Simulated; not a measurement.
# S4Br4Sb4, revPBE with spin-orbit coupling: a self-consistent calculation at fixed positions

Program: an electronic-structure code (development build), plane waves with its own PAW datasets. The cell is strained, with displaced atoms. It was generated, and needn't be a real material.

## Input

Lengths are in Å, energies in eV and positions fractional. Keys for the starting density, mixing and convergence are left out.

```yaml
crystal:
  lattice:
    - [8.871817, 0.184232, -0.045013]
    - [0.217933, 9.53665, -0.097541]
    - [-0.021683, -0.03972, 4.021665]
  atoms:
    - { symbol: S, position: [0.847072, 0.061331, 0.264124] }
    - { symbol: S, position: [0.157354, 0.902335, 0.700681] }
    - { symbol: S, position: [0.293992, 0.428154, 0.179234] }
    - { symbol: S, position: [0.686659, 0.576704, 0.788451] }
    - { symbol: Br, position: [0.516378, 0.834052, 0.267561] }
    - { symbol: Br, position: [0.496821, 0.152555, 0.761798] }
    - { symbol: Br, position: [0.027126, 0.683835, 0.199417] }
    - { symbol: Br, position: [0.000945, 0.325336, 0.746097] }
    - { symbol: Sb, position: [0.136945, 0.139036, 0.249207] }
    - { symbol: Sb, position: [0.865679, 0.851019, 0.754516] }
    - { symbol: Sb, position: [0.625801, 0.337311, 0.278735] }
    - { symbol: Sb, position: [0.392225, 0.6473, 0.781154] }
kpoints:
  mp_grid: { grid: [2, 2, 5], shift: [0.0, 0.0, 0.5] }
magnetization:
  noncollinear: true
  spin_orbit: true
scf:
  occupations: { method: gaussian, width: 0.093 }
hamiltonian:
  pseudopotentials: { kind: paw_fr }
  xc: revpbe
basis:
  ecutwfc: 420
```

## Result

- Free energy: -40744.5318 eV per cell, -3395.3776 eV per atom (its zero depends on the PAW datasets)
- Energy extrapolated to zero smearing: -40744.5318 eV per cell
- Valence electrons: 112
- k-points at the start of the run: 12
- Spin: spinor wavefunctions, with every site's spin moment under 0.01 μB

Electrons near each atom are the smooth valence density's integral over a sphere (radii in Å: S 1.32, Br 1.40, Sb 1.40). The spheres may overlap, only waves up to 11 Å⁻¹ are summed, and the values aren't ionic charges.

| Atom | Electrons |
|---|---|
| S 1 | 5.15 |
| S 2 | 5.13 |
| S 3 | 5.04 |
| S 4 | 5.09 |
| Br 5 | 6.03 |
| Br 6 | 6.00 |
| Br 7 | 6.04 |
| Br 8 | 6.01 |
| Sb 9 | 12.71 |
| Sb 10 | 12.77 |
| Sb 11 | 12.64 |
| Sb 12 | 12.73 |

Long-wave Fourier components of the smooth valence density, as its integral over the cell times exp(-iG·r), in electrons:

| h k l | d, Å | Re | Im |
|---|---|---|---|
| 0 1 0 | 9.529 | 2.71 | 1.52 |
| 1 0 0 | 8.865 | 0.20 | 0.08 |
| 1 1 0 | 6.636 | 17.1 | 1.01 |
| 1 -1 0 | 6.354 | 19.0 | 0.59 |
| 0 2 0 | 4.764 | -14.4 | -0.22 |
| 2 0 0 | 4.433 | 8.15 | -3.27 |
| 1 2 0 | 4.275 | -17.5 | 1.49 |
| 1 -2 0 | 4.123 | 20.2 | -4.14 |
| 2 1 0 | 4.087 | -25.7 | 2.07 |
| 0 0 1 | 4.021 | 2.64 | 0.30 |
| 2 -1 0 | 3.954 | 26.8 | -1.87 |
| 0 1 -1 | 3.731 | 21.4 | 5.11 |
| 0 1 1 | 3.679 | -28.7 | 1.17 |
| 1 0 -1 | 3.675 | 2.29 | -1.62 |

This state isn't known to be the ground state.
